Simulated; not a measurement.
# NaBiRb2Cl6, PBE with spin-orbit coupling: a self-consistent calculation at fixed positions

Program: an electronic-structure code (development build), plane waves with its own PAW datasets. The cell is a known structure type with other elements put in, at an estimated volume. It was generated, and needn't be a real material.

## Input

Lengths are in Å, energies in eV and positions fractional. Keys for the starting density, mixing and convergence are left out.

```yaml
crystal:
  lattice:
    - [0.0, 5.455209, 5.455209]
    - [5.455209, 0.0, 5.455209]
    - [5.455209, 5.455209, 0.0]
  atoms:
    - { symbol: Na, position: [0.0, 0.0, 0.0] }
    - { symbol: Bi, position: [0.5, 0.5, 0.5] }
    - { symbol: Rb, position: [0.25, 0.25, 0.25] }
    - { symbol: Rb, position: [0.75, 0.75, 0.75] }
    - { symbol: Cl, position: [0.7477, 0.2523, 0.2523] }
    - { symbol: Cl, position: [0.2523, 0.7477, 0.2523] }
    - { symbol: Cl, position: [0.2523, 0.7477, 0.7477] }
    - { symbol: Cl, position: [0.7477, 0.2523, 0.7477] }
    - { symbol: Cl, position: [0.2523, 0.2523, 0.7477] }
    - { symbol: Cl, position: [0.7477, 0.7477, 0.2523] }
kpoints:
  mp_grid: { grid: [3, 3, 3], shift: [0.0, 0.0, 0.0] }
magnetization:
  noncollinear: true
  spin_orbit: true
scf:
  occupations: { method: cold, width: 0.0251 }
hamiltonian:
  pseudopotentials: { kind: paw_fr }
  xc: pbe
basis:
  ecutwfc: 420
```

## Result

- Free energy: -26952.9892 eV per cell, -2695.2989 eV per atom (its zero depends on the PAW datasets)
- Energy extrapolated to zero smearing: -26952.9892 eV per cell
- Valence electrons: 84
- k-points at the start of the run: 4
- Spin: spinor wavefunctions, with every site's spin moment under 0.01 μB

Electrons near each atom are the smooth valence density's integral over a sphere (radii in Å: Na 1.40, Bi 1.40, Rb 1.40, Cl 1.28). The spheres may overlap, only waves up to 11 Å⁻¹ are summed, and the values aren't ionic charges.

| Atom | Electrons |
|---|---|
| Na 1 | 8.28 |
| Bi 2 | 12.61 |
| Rb 3 | 7.42 |
| Rb 4 | 7.42 |
| Cl 5 | 6.21 |
| Cl 6 | 6.21 |
| Cl 7 | 6.21 |
| Cl 8 | 6.21 |
| Cl 9 | 6.21 |
| Cl 10 | 6.21 |

Long-wave Fourier components of the smooth valence density, as its integral over the cell times exp(-iG·r), in electrons:

| h k l | d, Å | Re | Im |
|---|---|---|---|
| 0 0 1 | 6.299 | -4.84 | 0.00 |
| 0 1 0 | 6.299 | -4.84 | 0.00 |
| 1 0 0 | 6.299 | -4.84 | 0.00 |
| 1 1 1 | 6.299 | -4.84 | 0.00 |
| 0 1 1 | 5.455 | 17.8 | 0.00 |
| 1 0 1 | 5.455 | 17.8 | 0.00 |
| 1 1 0 | 5.455 | 17.8 | 0.00 |
| 1 2 1 | 3.857 | 18.3 | 0.00 |
| 2 1 1 | 3.857 | 18.3 | 0.00 |
| 0 1 -1 | 3.857 | 18.3 | 0.00 |
| 1 0 -1 | 3.857 | 18.3 | 0.00 |
| 1 1 2 | 3.857 | 18.3 | 0.00 |
| 1 -1 0 | 3.857 | 18.3 | 0.00 |
| 0 1 2 | 3.290 | -1.56 | 0.00 |

This state isn't known to be the ground state.
